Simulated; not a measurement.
# As8Ni2Tm2, r2SCAN: a self-consistent calculation at fixed positions

Program: an electronic-structure code (development build), plane waves with its own PAW datasets. The cell is a known structure type with other elements put in, then strained and with its atoms displaced. It was generated, and needn't be a real material.

## Input

Lengths are in Å, energies in eV and positions fractional. Keys for the starting density, mixing and convergence are left out.

```yaml
crystal:
  lattice:
    - [4.054005, -0.018456, 0.021385]
    - [2.061519, -7.637222, 0.101849]
    - [-0.034533, 0.078709, -6.53388]
  atoms:
    - { symbol: As, position: [0.537522, 0.982025, 0.017315] }
    - { symbol: As, position: [0.543402, 0.022127, 0.54245] }
    - { symbol: As, position: [0.294838, 0.343091, 0.929216] }
    - { symbol: As, position: [0.723476, 0.621738, 0.449114] }
    - { symbol: As, position: [0.665467, 0.650781, 0.02753] }
    - { symbol: As, position: [0.282043, 0.34757, 0.519847] }
    - { symbol: Ni, position: [0.797686, 0.457896, 0.738789] }
    - { symbol: Ni, position: [0.189016, 0.544388, 0.244612] }
    - { symbol: Tm, position: [0.127463, 0.76191, 0.729278] }
    - { symbol: Tm, position: [0.903219, 0.238037, 0.227535] }
    - { symbol: As, position: [0.873931, 0.153322, 0.732297] }
    - { symbol: As, position: [0.093875, 0.847946, 0.242687] }
kpoints:
  mp_grid: { grid: [5, 3, 3], shift: [0.0, 0.0, 0.5] }
magnetization:
  spin_polarized: false
scf:
  occupations: { method: gaussian, width: 0.0164 }
  lower_state_search: standard
hamiltonian:
  pseudopotentials: { kind: paw }
  xc: r2scan
basis:
  ecutwfc: 500
```

## Result

- Free energy: -76451.9251 eV per cell, -6370.9938 eV per atom (its zero depends on the PAW datasets)
- Energy extrapolated to zero smearing: -76451.9231 eV per cell
- Valence electrons: 202
- k-points at the start of the run: 23
- Spin: not polarised

Electrons near each atom are the smooth valence density's integral over a sphere (radii in Å: As 1.40, Ni 1.38, Tm 1.40). The spheres may overlap, only waves up to 11 Å⁻¹ are summed, and the values aren't ionic charges.

| Atom | Electrons |
|---|---|
| As 1 | 14.12 |
| As 2 | 14.29 |
| As 3 | 14.26 |
| As 4 | 14.37 |
| As 5 | 14.25 |
| As 6 | 14.38 |
| Ni 7 | 18.19 |
| Ni 8 | 18.08 |
| Tm 9 | 20.98 |
| Tm 10 | 21.00 |
| As 11 | 14.37 |
| As 12 | 14.10 |

Long-wave Fourier components of the smooth valence density, as its integral over the cell times exp(-iG·r), in electrons:

| h k l | d, Å | Re | Im |
|---|---|---|---|
| 0 1 0 | 7.626 | -20.1 | -2.23 |
| 0 0 1 | 6.532 | -1.63 | 2.95 |
| 0 1 -1 | 5.021 | 1.10 | 0.41 |
| 0 1 1 | 4.903 | 4.58 | 4.45 |
| 1 1 0 | 3.926 | -3.76 | 2.79 |
| 1 0 0 | 3.909 | 19.3 | 4.37 |
| 0 2 0 | 3.813 | -6.45 | -1.89 |
| 1 1 -1 | 3.390 | -0.23 | -6.93 |
| 1 0 -1 | 3.360 | 4.27 | 6.48 |
| 1 0 1 | 3.349 | -13.8 | -6.07 |
| 1 1 1 | 3.341 | 1.30 | -4.67 |
| 0 2 -1 | 3.328 | 5.29 | 4.60 |
| 0 0 2 | 3.266 | -26.1 | -14.4 |
| 0 2 1 | 3.259 | -13.0 | 4.17 |

This state isn't known to be the ground state.
